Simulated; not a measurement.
# Br8La5Ga3, PBE: a self-consistent calculation at fixed positions

Program: an electronic-structure code (development build), plane waves with its own PAW datasets. The system is an isolated atom, molecule or cluster in a periodic box.

## Input

Lengths are in Å, energies in eV and positions fractional. Keys for the starting density, mixing and convergence are left out.

```yaml
crystal:
  lattice:
    - [17.770822, 0.0, 0.0]
    - [0.0, 17.770822, 0.0]
    - [0.0, 0.0, 17.770822]
  atoms:
    - { symbol: Br, position: [0.5, 0.5, 0.5] }
    - { symbol: La, position: [0.5, 0.5, 0.669434817] }
    - { symbol: La, position: [0.5, 0.330565183, 0.5] }
    - { symbol: La, position: [0.5, 0.669434817, 0.5] }
    - { symbol: Br, position: [0.330565183, 0.669434817, 0.5] }
    - { symbol: La, position: [0.5, 0.5, 0.330565183] }
    - { symbol: Ga, position: [0.5, 0.669434817, 0.669434817] }
    - { symbol: Br, position: [0.669434817, 0.5, 0.669434817] }
    - { symbol: Br, position: [0.669434817, 0.330565183, 0.5] }
    - { symbol: Br, position: [0.330565183, 0.330565183, 0.5] }
    - { symbol: Ga, position: [0.5, 0.330565183, 0.669434817] }
    - { symbol: Br, position: [0.330565183, 0.5, 0.669434817] }
    - { symbol: Br, position: [0.669434817, 0.5, 0.330565183] }
    - { symbol: Ga, position: [0.5, 0.330565183, 0.330565183] }
    - { symbol: Br, position: [0.669434817, 0.669434817, 0.5] }
    - { symbol: La, position: [0.330565183, 0.330565183, 0.669434817] }
kpoints:
  mp_grid: { grid: [1, 1, 1], shift: [0.0, 0.0, 0.0] }
magnetization:
  spin_polarized: false
scf:
  occupations: { method: gaussian, width: 0.0201 }
  lower_state_search: "off"
hamiltonian:
  pseudopotentials: { kind: paw }
  xc: pbe
basis:
  ecutwfc: 420
```

## Result

- Free energy: -64874.1208 eV per cell, -4054.6326 eV per atom (its zero depends on the PAW datasets)
- Energy extrapolated to zero smearing: -64874.1103 eV per cell
- Valence electrons: 150
- k-points at the start of the run: 1
- Spin: not polarised

Electrons near each atom are the smooth valence density's integral over a sphere (radii in Å: Br 1.40, La 1.40, Ga 1.40). The spheres may overlap, only waves up to 11 Å⁻¹ are summed, and the values aren't ionic charges.

| Atom | Electrons |
|---|---|
| Br 1 | 6.16 |
| La 2 | 8.20 |
| La 3 | 8.19 |
| La 4 | 8.14 |
| Br 5 | 6.02 |
| La 6 | 8.16 |
| Ga 7 | 11.69 |
| Br 8 | 6.00 |
| Br 9 | 6.00 |
| Br 10 | 6.08 |
| Ga 11 | 11.84 |
| Br 12 | 6.07 |
| Br 13 | 5.97 |
| Ga 14 | 11.72 |
| Br 15 | 6.00 |
| La 16 | 8.18 |

Long-wave Fourier components of the smooth valence density, as its integral over the cell times exp(-iG·r), in electrons:

| h k l | d, Å | Re | Im |
|---|---|---|---|
| 0 0 1 | 17.771 | -99.7 | 26.5 |
| 0 1 0 | 17.771 | -96.0 | -20.3 |
| 1 0 0 | 17.771 | -116 | -2.38 |
| 0 1 1 | 12.566 | 58.7 | -6.13 |
| 0 1 -1 | 12.566 | 63.0 | 25.4 |
| 1 0 1 | 12.566 | 88.0 | -17.2 |
| 1 0 -1 | 12.566 | 62.6 | 19.6 |
| 1 1 0 | 12.566 | 66.3 | 13.6 |
| 1 -1 0 | 12.566 | 80.9 | -17.6 |
| 1 1 1 | 10.260 | -45.7 | -2.54 |
| 1 1 -1 | 10.260 | -40.1 | -10.6 |
| 1 -1 1 | 10.260 | -64.5 | 24.8 |
| 1 -1 -1 | 10.260 | -35.3 | -8.28 |
| 0 0 2 | 8.885 | 6.55 | -24.0 |

This state isn't known to be the ground state.
